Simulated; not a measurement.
# BeCs2I6, PBE: a self-consistent calculation at fixed positions

Program: an electronic-structure code (development build), plane waves with its own PAW datasets. The cell is a known structure type with other elements put in, at an estimated volume. It was generated, and needn't be a real material.

## Input

Lengths are in Å, energies in eV and positions fractional. Keys for the starting density, mixing and convergence are left out.

```yaml
crystal:
  lattice:
    - [0.0, 5.693844, 5.693844]
    - [5.693844, 0.0, 5.693844]
    - [5.693844, 5.693844, 0.0]
  atoms:
    - { symbol: Be, position: [0.0, 0.0, 0.0] }
    - { symbol: Cs, position: [0.25, 0.25, 0.25] }
    - { symbol: Cs, position: [0.75, 0.75, 0.75] }
    - { symbol: I, position: [0.76201, 0.23799, 0.23799] }
    - { symbol: I, position: [0.23799, 0.76201, 0.23799] }
    - { symbol: I, position: [0.23799, 0.76201, 0.76201] }
    - { symbol: I, position: [0.76201, 0.23799, 0.76201] }
    - { symbol: I, position: [0.23799, 0.23799, 0.76201] }
    - { symbol: I, position: [0.76201, 0.76201, 0.23799] }
kpoints:
  mp_grid: { grid: [3, 3, 3], shift: [0.0, 0.0, 0.0] }
magnetization:
  spin_polarized: false
scf:
  occupations: { method: gaussian, width: 0.0112 }
  lower_state_search: "off"
hamiltonian:
  pseudopotentials: { kind: paw }
  xc: pbe
basis:
  ecutwfc: 420
```

## Result

- Free energy: -56517.9100 eV per cell, -6279.7678 eV per atom (its zero depends on the PAW datasets)
- Energy extrapolated to zero smearing: -56517.9076 eV per cell
- Valence electrons: 122
- k-points at the start of the run: 4
- Spin: not polarised

Electrons near each atom are the smooth valence density's integral over a sphere (radii in Å: Be 1.31, Cs 1.40, I 1.40). The spheres may overlap, only waves up to 11 Å⁻¹ are summed, and the values aren't ionic charges.

| Atom | Electrons |
|---|---|
| Be 1 | 1.42 |
| Cs 2 | 6.68 |
| Cs 3 | 6.68 |
| I 4 | 15.03 |
| I 5 | 15.03 |
| I 6 | 15.03 |
| I 7 | 15.03 |
| I 8 | 15.03 |
| I 9 | 15.03 |

Long-wave Fourier components of the smooth valence density, as its integral over the cell times exp(-iG·r), in electrons:

| h k l | d, Å | Re | Im |
|---|---|---|---|
| 1 1 1 | 6.575 | 8.23 | 0.00 |
| 0 1 0 | 6.575 | 8.23 | 0.00 |
| 1 0 0 | 6.575 | 8.23 | 0.00 |
| 0 0 1 | 6.575 | 8.23 | 0.00 |
| 0 1 1 | 5.694 | 17.9 | 0.00 |
| 1 0 1 | 5.694 | 17.9 | 0.00 |
| 1 1 0 | 5.694 | 17.9 | 0.00 |
| 1 1 2 | 4.026 | -14.2 | 0.00 |
| 1 2 1 | 4.026 | -14.2 | 0.00 |
| 1 -1 0 | 4.026 | -14.2 | 0.00 |
| 2 1 1 | 4.026 | -14.2 | 0.00 |
| 0 1 -1 | 4.026 | -14.2 | 0.00 |
| 1 0 -1 | 4.026 | -14.2 | 0.00 |
| 1 2 2 | 3.433 | -1.04 | 0.00 |

This state isn't known to be the ground state.
